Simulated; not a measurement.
# O8Sn2Ir2, r2SCAN +U: a self-consistent calculation at fixed positions

Program: an electronic-structure code (development build), plane waves with its own PAW datasets. The cell is a known structure type with other elements put in, then strained and with its atoms displaced. It was generated, and needn't be a real material.

## Input

Lengths are in Å, energies in eV and positions fractional. Keys for the starting density, mixing and convergence are left out.

```yaml
crystal:
  lattice:
    - [5.07505, -0.048186, 0.010185]
    - [-0.058686, 6.157611, 0.105016]
    - [0.010799, 0.091429, 5.275308]
  atoms:
    - { symbol: O, position: [0.264157, 0.363628, 0.337831] }
    - { symbol: O, position: [0.708115, 0.350014, 0.116418] }
    - { symbol: O, position: [0.726939, 0.608168, 0.616117] }
    - { symbol: O, position: [0.239146, 0.631367, 0.957835] }
    - { symbol: Sn, position: [0.021962, 0.150273, 0.228553] }
    - { symbol: Sn, position: [0.01199, 0.849715, 0.769382] }
    - { symbol: O, position: [0.14725, 0.072687, 0.96395] }
    - { symbol: O, position: [0.775325, 0.107496, 0.582303] }
    - { symbol: O, position: [0.761427, 0.881103, 0.090131] }
    - { symbol: O, position: [0.224459, 0.908929, 0.421491] }
    - { symbol: Ir, position: [0.512688, 0.638544, 0.248823] }
    - { symbol: Ir, position: [0.5105, 0.330722, 0.770838] }
kpoints:
  mp_grid: { grid: [4, 3, 4], shift: [0.0, 0.0, 0.5] }
magnetization:
  spin_polarized: false
scf:
  occupations: { method: fermi_dirac }
  lower_state_search: "off"
hamiltonian:
  pseudopotentials: { kind: paw }
  xc: r2scan
  hubbard:
    projectors: all-electron-ortho-atomic
    sites: [{ species: Ir, l: d, u_eff: 1.11 }]
basis:
  ecutwfc: 500
```

## Result

- Free energy: -40506.0674 eV per cell, -3375.5056 eV per atom (its zero depends on the PAW datasets)
- Energy extrapolated to zero smearing: -40505.9203 eV per cell
- Valence electrons: 110
- k-points at the start of the run: 24
- Spin: not polarised

Electrons near each atom are the smooth valence density's integral over a sphere (radii in Å: O 0.95, Sn 1.40, Ir 1.40). The spheres may overlap, only waves up to 11 Å⁻¹ are summed, and the values aren't ionic charges.

| Atom | Electrons |
|---|---|
| O 1 | 5.68 |
| O 2 | 5.60 |
| O 3 | 5.53 |
| O 4 | 5.61 |
| Sn 5 | 13.66 |
| Sn 6 | 12.63 |
| O 7 | 6.13 |
| O 8 | 5.56 |
| O 9 | 5.63 |
| O 10 | 5.62 |
| Ir 11 | 15.54 |
| Ir 12 | 15.35 |

Eigenvalues of the Hubbard occupation matrices (for one spin):

- Ir 11 5d: 0.41 0.43 0.77 0.93 0.96
- Ir 12 5d: 0.38 0.39 0.92 0.96 0.97

Long-wave Fourier components of the smooth valence density, as its integral over the cell times exp(-iG·r), in electrons:

| h k l | d, Å | Re | Im |
|---|---|---|---|
| 0 1 0 | 6.154 | 0.54 | -1.90 |
| 0 0 1 | 5.273 | 7.50 | -4.97 |
| 1 0 0 | 5.074 | -2.26 | 0.44 |
| 0 1 1 | 4.074 | 0.40 | 2.10 |
| 1 -1 0 | 3.952 | 29.7 | -3.88 |
| 0 1 -1 | 3.938 | 0.00 | -2.30 |
| 1 1 0 | 3.879 | 31.0 | -1.07 |
| 1 0 1 | 3.665 | -1.85 | -0.60 |
| 1 0 -1 | 3.648 | 7.41 | -3.47 |
| 1 -1 -1 | 3.191 | -26.5 | 5.94 |
| 1 1 1 | 3.163 | -22.6 | 5.15 |
| 1 -1 1 | 3.135 | 30.9 | -4.64 |
| 1 1 -1 | 3.088 | 30.8 | 0.64 |
| 0 2 0 | 3.077 | -7.43 | -0.86 |

This state isn't known to be the ground state.
